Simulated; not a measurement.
# S, r2SCAN: a self-consistent calculation at fixed positions

Program: an electronic-structure code (development build), plane waves with its own PAW datasets. The system is an isolated atom, molecule or cluster in a periodic box.

## Input

Lengths are in Å, energies in eV and positions fractional. Keys for the starting density, mixing and convergence are left out.

```yaml
crystal:
  lattice:
    - [8.291998, 0.0, 0.0]
    - [0.0, 10.292218, 0.0]
    - [0.0, 0.0, 9.206713]
  atoms:
    - { symbol: S, position: [0.68278, 0.453841, 0.907099] }
kpoints:
  mp_grid: { grid: [1, 1, 1], shift: [0.0, 0.0, 0.0] }
magnetization:
  spin_polarized: false
scf:
  occupations: { method: fermi_dirac }
  lower_state_search: "off"
hamiltonian:
  pseudopotentials: { kind: paw }
  xc: r2scan
basis:
  ecutwfc: 500
```

## Result

- Free energy: -901.7063 eV per cell, -901.7063 eV per atom (its zero depends on the PAW datasets)
- Energy extrapolated to zero smearing: -901.5153 eV per cell
- Valence electrons: 6
- k-points at the start of the run: 1
- Spin: not polarised

Electrons near each atom are the smooth valence density's integral over a sphere (radii in Å: S 1.32). The spheres may overlap, only waves up to 11 Å⁻¹ are summed, and the values aren't ionic charges.

| Atom | Electrons |
|---|---|
| S 1 | 4.69 |

Long-wave Fourier components of the smooth valence density, as its integral over the cell times exp(-iG·r), in electrons:

| h k l | d, Å | Re | Im |
|---|---|---|---|
| 0 1 0 | 10.292 | -5.32 | -1.59 |
| 0 0 1 | 9.207 | 4.54 | 3.00 |
| 1 0 0 | 8.292 | -2.18 | 4.85 |
| 0 1 1 | 6.862 | -3.23 | -3.86 |
| 0 1 -1 | 6.862 | -4.82 | 1.46 |
| 1 1 0 | 6.457 | 3.22 | -3.73 |
| 1 -1 0 | 6.457 | 0.65 | -4.88 |
| 1 0 1 | 6.161 | -4.08 | 2.59 |
| 1 0 -1 | 6.161 | 0.78 | 4.77 |
| 1 1 1 | 5.287 | 4.31 | -1.21 |
| 1 1 -1 | 5.287 | 0.57 | -4.44 |
| 1 -1 1 | 5.287 | 2.94 | -3.38 |
| 1 -1 -1 | 5.287 | -1.95 | -4.03 |
| 0 2 0 | 5.146 | 3.69 | 2.42 |

This state isn't known to be the ground state.
